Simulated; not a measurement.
# Si4Ir4Na2, PBE: a self-consistent calculation at fixed positions

Program: an electronic-structure code (development build), plane waves with its own PAW datasets. The cell is a known structure type with other elements put in, at an estimated volume. It was generated, and needn't be a real material.

## Input

Lengths are in Å, energies in eV and positions fractional. Keys for the starting density, mixing and convergence are left out.

```yaml
crystal:
  lattice:
    - [0.0, 3.9333, 0.0]
    - [4.019305, 0.0, 0.0]
    - [2.009652, 1.96665, -9.981369]
  atoms:
    - { symbol: Si, position: [0.606, 0.356, 0.288] }
    - { symbol: Si, position: [0.394, 0.644, 0.712] }
    - { symbol: Ir, position: [0.9629, 0.7129, 0.5742] }
    - { symbol: Ir, position: [0.0371, 0.2871, 0.4258] }
    - { symbol: Ir, position: [0.4619, 0.2119, 0.5762] }
    - { symbol: Ir, position: [0.5381, 0.7881, 0.4238] }
    - { symbol: Na, position: [0.165, 0.915, 0.17] }
    - { symbol: Na, position: [0.835, 0.085, 0.83] }
    - { symbol: Si, position: [0.716, 0.466, 0.068] }
    - { symbol: Si, position: [0.284, 0.534, 0.932] }
kpoints:
  mp_grid: { grid: [5, 5, 2], shift: [0.5, 0.5, 0.0] }
magnetization:
  spin_polarized: false
scf:
  occupations: { method: cold, width: 0.0553 }
  lower_state_search: "off"
hamiltonian:
  pseudopotentials: { kind: paw }
  xc: pbe
basis:
  ecutwfc: 420
```

## Result

- Free energy: -53256.0102 eV per cell, -5325.6010 eV per atom (its zero depends on the PAW datasets)
- Energy extrapolated to zero smearing: -53256.0099 eV per cell
- Valence electrons: 102
- k-points at the start of the run: 26
- Spin: not polarised

Electrons near each atom are the smooth valence density's integral over a sphere (radii in Å: Si 1.40, Ir 1.40, Na 1.40). The spheres may overlap, only waves up to 11 Å⁻¹ are summed, and the values aren't ionic charges.

| Atom | Electrons |
|---|---|
| Si 1 | 4.11 |
| Si 2 | 4.11 |
| Ir 3 | 16.59 |
| Ir 4 | 16.59 |
| Ir 5 | 16.58 |
| Ir 6 | 16.58 |
| Na 7 | 8.41 |
| Na 8 | 8.41 |
| Si 9 | 3.54 |
| Si 10 | 3.54 |

Long-wave Fourier components of the smooth valence density, as its integral over the cell times exp(-iG·r), in electrons:

| h k l | d, Å | Re | Im |
|---|---|---|---|
| 0 0 1 | 9.981 | -44.3 | 0.00 |
| 0 0 2 | 4.991 | 22.7 | 0.00 |
| 0 1 0 | 3.940 | 6.78 | 0.00 |
| 0 1 1 | 3.940 | 6.78 | 0.00 |
| 1 0 0 | 3.859 | 3.74 | 0.00 |
| 1 0 1 | 3.859 | -3.74 | 0.00 |
| 0 1 -1 | 3.440 | -0.44 | 0.00 |
| 0 1 2 | 3.440 | -0.44 | 0.00 |
| 1 0 2 | 3.386 | -10.7 | 0.00 |
| 1 0 -1 | 3.386 | 10.7 | 0.00 |
| 0 0 3 | 3.327 | -17.5 | 0.00 |
| 0 1 3 | 2.833 | -11.8 | 0.00 |
| 0 1 -2 | 2.833 | -11.8 | 0.00 |
| 1 0 3 | 2.802 | -6.45 | 0.00 |

This state isn't known to be the ground state.
